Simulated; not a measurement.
# Bi2NaVCl6Yb, RPBE: a self-consistent calculation at fixed positions

Program: an electronic-structure code (development build), plane waves with its own PAW datasets. The cell is a crystal's, with a point defect. It was generated, and needn't be a real material.

## Input

Lengths are in Å, energies in eV and positions fractional. Keys for the starting density, mixing and convergence are left out.

```yaml
crystal:
  lattice:
    - [0.126408, 5.147743, 5.048836]
    - [5.113671, 0.129587, 5.045657]
    - [5.299173, 5.330065, -0.055914]
  atoms:
    - { symbol: Bi, position: [0.243295, 0.249596, 0.256251] }
    - { symbol: Bi, position: [0.75129, 0.765115, 0.743471] }
    - { symbol: Na, position: [0.493953, 0.497985, 0.510963] }
    - { symbol: V, position: [0.008995, 0.001581, 0.001533] }
    - { symbol: Cl, position: [0.231099, 0.761863, 0.772432] }
    - { symbol: Cl, position: [0.778639, 0.23287, 0.760169] }
    - { symbol: Cl, position: [0.781725, 0.236604, 0.231837] }
    - { symbol: Cl, position: [0.230284, 0.7631, 0.243403] }
    - { symbol: Cl, position: [0.765627, 0.763301, 0.238384] }
    - { symbol: Cl, position: [0.239147, 0.23311, 0.763457] }
    - { symbol: Yb, position: [0.550832, 0.973546, 0.020729] }
kpoints:
  mp_grid: { grid: [3, 3, 3], shift: [0.5, 0.5, 0.5] }
magnetization:
  spin_polarized: false
scf:
  occupations: { method: fermi_dirac, width: 0.0402 }
  lower_state_search: "off"
hamiltonian:
  pseudopotentials: { kind: paw }
  xc: rpbe
basis:
  ecutwfc: 420
```

## Result

- Free energy: -49542.5998 eV per cell, -4503.8727 eV per atom (its zero depends on the PAW datasets)
- Energy extrapolated to zero smearing: -49542.5599 eV per cell
- Valence electrons: 118
- k-points at the start of the run: 14
- Spin: not polarised

Electrons near each atom are the smooth valence density's integral over a sphere (radii in Å: Bi 1.40, Na 1.40, V 1.40, Cl 1.28, Yb 1.40). The spheres may overlap, only waves up to 11 Å⁻¹ are summed, and the values aren't ionic charges.

| Atom | Electrons |
|---|---|
| Bi 1 | 12.79 |
| Bi 2 | 12.83 |
| Na 3 | 8.29 |
| V 4 | 12.13 |
| Cl 5 | 6.21 |
| Cl 6 | 6.31 |
| Cl 7 | 6.21 |
| Cl 8 | 6.26 |
| Cl 9 | 6.42 |
| Cl 10 | 6.25 |
| Yb 11 | 22.70 |

Long-wave Fourier components of the smooth valence density, as its integral over the cell times exp(-iG·r), in electrons:

| h k l | d, Å | Re | Im |
|---|---|---|---|
| 0 0 1 | 6.084 | 26.6 | -2.33 |
| 1 1 1 | 5.996 | -15.1 | 5.17 |
| 1 0 0 | 5.806 | -11.7 | 5.56 |
| 0 1 0 | 5.801 | 28.5 | 3.25 |
| 1 0 1 | 5.167 | -12.1 | 7.23 |
| 0 1 1 | 5.136 | 26.9 | 1.31 |
| 1 1 0 | 5.075 | -13.8 | 2.99 |
| 1 1 2 | 3.758 | 10.1 | 6.24 |
| 0 1 -1 | 3.638 | 44.1 | 4.85 |
| 1 0 -1 | 3.630 | 8.79 | 4.23 |
| 2 1 1 | 3.603 | 41.5 | -11.8 |
| 1 2 1 | 3.590 | 8.29 | 0.16 |
| 1 -1 0 | 3.537 | 10.6 | 9.83 |
| 1 0 2 | 3.174 | -12.1 | 9.43 |

This state isn't known to be the ground state.
